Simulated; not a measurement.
# Sb2Ni2Gd, PBE: a self-consistent calculation at fixed positions

Program: an electronic-structure code (development build), plane waves with its own PAW datasets. The cell is a known structure type with other elements put in, at an estimated volume. It was generated, and needn't be a real material.

## Input

Lengths are in Å, energies in eV and positions fractional. Keys for the starting density, mixing and convergence are left out.

```yaml
crystal:
  lattice:
    - [0.0, 4.298825, 0.0]
    - [4.298825, 0.0, 0.0]
    - [2.149412, 2.149412, -4.947533]
  atoms:
    - { symbol: Sb, position: [0.375, 0.375, 0.25] }
    - { symbol: Sb, position: [0.625, 0.625, 0.75] }
    - { symbol: Ni, position: [0.75, 0.25, 0.5] }
    - { symbol: Ni, position: [0.25, 0.75, 0.5] }
    - { symbol: Gd, position: [0.0, 0.0, 0.0] }
kpoints:
  mp_grid: { grid: [5, 5, 4], shift: [0.5, 0.5, 0.0] }
magnetization:
  spin_polarized: false
scf:
  occupations: { method: fermi_dirac, width: 0.1423 }
  lower_state_search: "off"
hamiltonian:
  pseudopotentials: { kind: paw }
  xc: pbe
basis:
  ecutwfc: 420
```

## Result

- Free energy: -33976.0596 eV per cell, -6795.2119 eV per atom (its zero depends on the PAW datasets)
- Energy extrapolated to zero smearing: -33975.3793 eV per cell
- Valence electrons: 84
- k-points at the start of the run: 33
- Spin: not polarised

Electrons near each atom are the smooth valence density's integral over a sphere (radii in Å: Sb 1.40, Ni 1.38, Gd 1.40). The spheres may overlap, only waves up to 11 Å⁻¹ are summed, and the values aren't ionic charges.

| Atom | Electrons |
|---|---|
| Sb 1 | 13.61 |
| Sb 2 | 13.61 |
| Ni 3 | 17.89 |
| Ni 4 | 17.89 |
| Gd 5 | 15.90 |

Long-wave Fourier components of the smooth valence density, as its integral over the cell times exp(-iG·r), in electrons:

| h k l | d, Å | Re | Im |
|---|---|---|---|
| 0 0 1 | 4.947 | -17.9 | 0.00 |
| 0 1 0 | 3.943 | -2.41 | 0.00 |
| 0 1 1 | 3.943 | -2.41 | 0.00 |
| 1 0 0 | 3.943 | -2.41 | 0.00 |
| 1 0 1 | 3.943 | -2.41 | 0.00 |
| 1 -1 0 | 3.040 | 1.05 | 0.00 |
| 1 1 1 | 3.040 | 1.05 | 0.00 |
| 0 1 -1 | 2.617 | 20.4 | 0.00 |
| 1 0 -1 | 2.617 | 20.4 | 0.00 |
| 0 1 2 | 2.617 | 20.4 | 0.00 |
| 1 0 2 | 2.617 | 20.4 | 0.00 |
| 1 1 0 | 2.590 | 34.4 | 0.00 |
| 1 1 2 | 2.590 | 34.4 | 0.00 |
| 1 -1 1 | 2.590 | 34.4 | 0.00 |

This state isn't known to be the ground state.
